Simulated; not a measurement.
# OBr, a composed functional: a self-consistent calculation at fixed positions

Program: an electronic-structure code (development build), plane waves with its own PAW datasets. The system is an isolated atom, molecule or cluster in a periodic box.

## Input

Lengths are in Å, energies in eV and positions fractional. Keys for the starting density, mixing and convergence are left out.

```yaml
crystal:
  lattice:
    - [12.624837, 0.0, 0.0]
    - [0.0, 12.854278, 0.0]
    - [0.0, 0.0, 12.718322]
  atoms:
    - { symbol: O, position: [0.55599, 0.536123, 0.155727] }
    - { symbol: Br, position: [0.682739, 0.451319, 0.253309] }
kpoints:
  mp_grid: { grid: [1, 1, 1], shift: [0.0, 0.0, 0.0] }
magnetization:
  spin_polarized: false
scf:
  occupations: { method: fermi_dirac }
  lower_state_search: "off"
hamiltonian:
  pseudopotentials: { kind: paw }
  xc:
    exchange: { pbe: { weight: 1.0, kappa: 0.634, mu: 0.1711 } }
    correlation: pbesol
basis:
  ecutwfc: 420
```

## Result

- Free energy: -3319.7152 eV per cell, -1659.8576 eV per atom (its zero depends on the PAW datasets)
- Energy extrapolated to zero smearing: -3319.6026 eV per cell
- Valence electrons: 13
- k-points at the start of the run: 1
- Spin: not polarised

Electrons near each atom are the smooth valence density's integral over a sphere (radii in Å: O 0.95, Br 1.40). The spheres may overlap, only waves up to 11 Å⁻¹ are summed, and the values aren't ionic charges.

| Atom | Electrons |
|---|---|
| O 1 | 5.11 |
| Br 2 | 5.67 |

Long-wave Fourier components of the smooth valence density, as its integral over the cell times exp(-iG·r), in electrons:

| h k l | d, Å | Re | Im |
|---|---|---|---|
| 0 1 0 | 12.854 | -12.1 | -0.59 |
| 0 0 1 | 12.718 | 3.24 | -11.5 |
| 1 0 0 | 12.625 | -8.33 | 8.00 |
| 0 1 1 | 9.041 | -3.83 | 11.4 |
| 0 1 -1 | 9.041 | -2.34 | -9.90 |
| 1 1 0 | 9.007 | 9.02 | -7.80 |
| 1 -1 0 | 9.007 | 6.61 | -6.89 |
| 1 0 1 | 8.960 | 4.29 | 8.19 |
| 1 0 -1 | 8.960 | -10.3 | -6.08 |
| 1 1 1 | 7.351 | -4.36 | -9.57 |
| 1 1 -1 | 7.351 | 9.56 | 6.20 |
| 1 -1 1 | 7.351 | -3.30 | -5.78 |
| 1 -1 -1 | 7.351 | 9.56 | 5.15 |
| 0 2 0 | 6.427 | 9.65 | 0.72 |

This state isn't known to be the ground state.
